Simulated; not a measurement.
# Tl2Gd2Ti2, PBE with spin-orbit coupling: a self-consistent calculation at fixed positions

Program: an electronic-structure code (development build), plane waves with its own PAW datasets. The cell is a known structure type with other elements put in, at an estimated volume. It was generated, and needn't be a real material.

## Input

Lengths are in Å, energies in eV and positions fractional. Keys for the starting density, mixing and convergence are left out.

```yaml
crystal:
  lattice:
    - [0.0, 4.27893232, 0.0]
    - [4.27893232, 0.0, 0.0]
    - [2.13946616, 2.13946616, -8.10165601]
  atoms:
    - { symbol: Tl, position: [0.122, 0.122, 0.756] }
    - { symbol: Tl, position: [0.878, 0.878, 0.244] }
    - { symbol: Gd, position: [0.327, 0.327, 0.346], spin: 7, spin_axis: [0.24739, 0.24739, -0.9368] }
    - { symbol: Gd, position: [0.673, 0.673, 0.654], spin: 7, spin_axis: [0.24739, 0.24739, -0.9368] }
    - { symbol: Ti, position: [0.5, 0.0, 0.0], spin: 1, spin_axis: [0.24739, 0.24739, -0.9368] }
    - { symbol: Ti, position: [0.0, 0.5, 0.0], spin: 1, spin_axis: [0.24739, 0.24739, -0.9368] }
kpoints:
  mp_grid: { grid: [4, 4, 3], shift: [0.5, 0.5, 0.5] }
magnetization:
  noncollinear: true
  spin_orbit: true
scf:
  occupations: { method: fermi_dirac }
hamiltonian:
  pseudopotentials: { kind: paw_fr }
  xc: pbe
basis:
  ecutwfc: 420
```

## Result

- Free energy: -46645.1317 eV per cell, -7774.1886 eV per atom (its zero depends on the PAW datasets)
- Energy extrapolated to zero smearing: -46645.0034 eV per cell
- Valence electrons: 86
- k-points at the start of the run: 16
- Spin: spinor wavefunctions
- Total spin moment of the cell: about (-11.6, -11.6, -0.3) μB

Electrons near each atom are the smooth valence density's integral over a sphere (radii in Å: Tl 1.40, Gd 1.40, Ti 1.40). The spheres may overlap, only waves up to 11 Å⁻¹ are summed, and the values aren't ionic charges. The spin moments are the program's own, under a smooth weight round each atom that overlaps its neighbours', so an atom can show some of a neighbour's spin and they needn't add up to the total.

| Atom | Electrons | Spin moment (x, y, z), μB |
|---|---|---|
| Tl 1 | 11.62 | 0.00, 0.00, 0.00 |
| Tl 2 | 11.62 | 0.00, 0.00, 0.00 |
| Gd 3 | 15.67 | -4.73, -4.73, -0.07 |
| Gd 4 | 15.67 | -4.73, -4.73, -0.07 |
| Ti 5 | 10.71 | -0.40, -0.40, -0.04 |
| Ti 6 | 10.71 | -0.40, -0.40, -0.04 |

Long-wave Fourier components of the smooth valence density, as its integral over the cell times exp(-iG·r), in electrons:

| h k l | d, Å | Re | Im |
|---|---|---|---|
| 0 0 1 | 8.102 | 4.44 | 0.00 |
| 0 1 0 | 4.137 | 1.05 | 0.00 |
| 0 1 1 | 4.137 | 1.05 | 0.00 |
| 1 0 0 | 4.137 | 1.05 | 0.00 |
| 1 0 1 | 4.137 | 1.05 | 0.00 |
| 0 0 2 | 4.051 | -9.57 | 0.00 |
| 0 1 2 | 3.354 | 12.1 | 0.00 |
| 0 1 -1 | 3.354 | 12.1 | 0.00 |
| 1 0 2 | 3.354 | 12.1 | 0.00 |
| 1 0 -1 | 3.354 | 12.1 | 0.00 |
| 1 1 1 | 3.026 | 20.3 | 0.00 |
| 1 -1 0 | 3.026 | 20.3 | 0.00 |
| 1 1 0 | 2.834 | -24.5 | 0.00 |
| 1 1 2 | 2.834 | -24.5 | 0.00 |

This state isn't known to be the ground state.
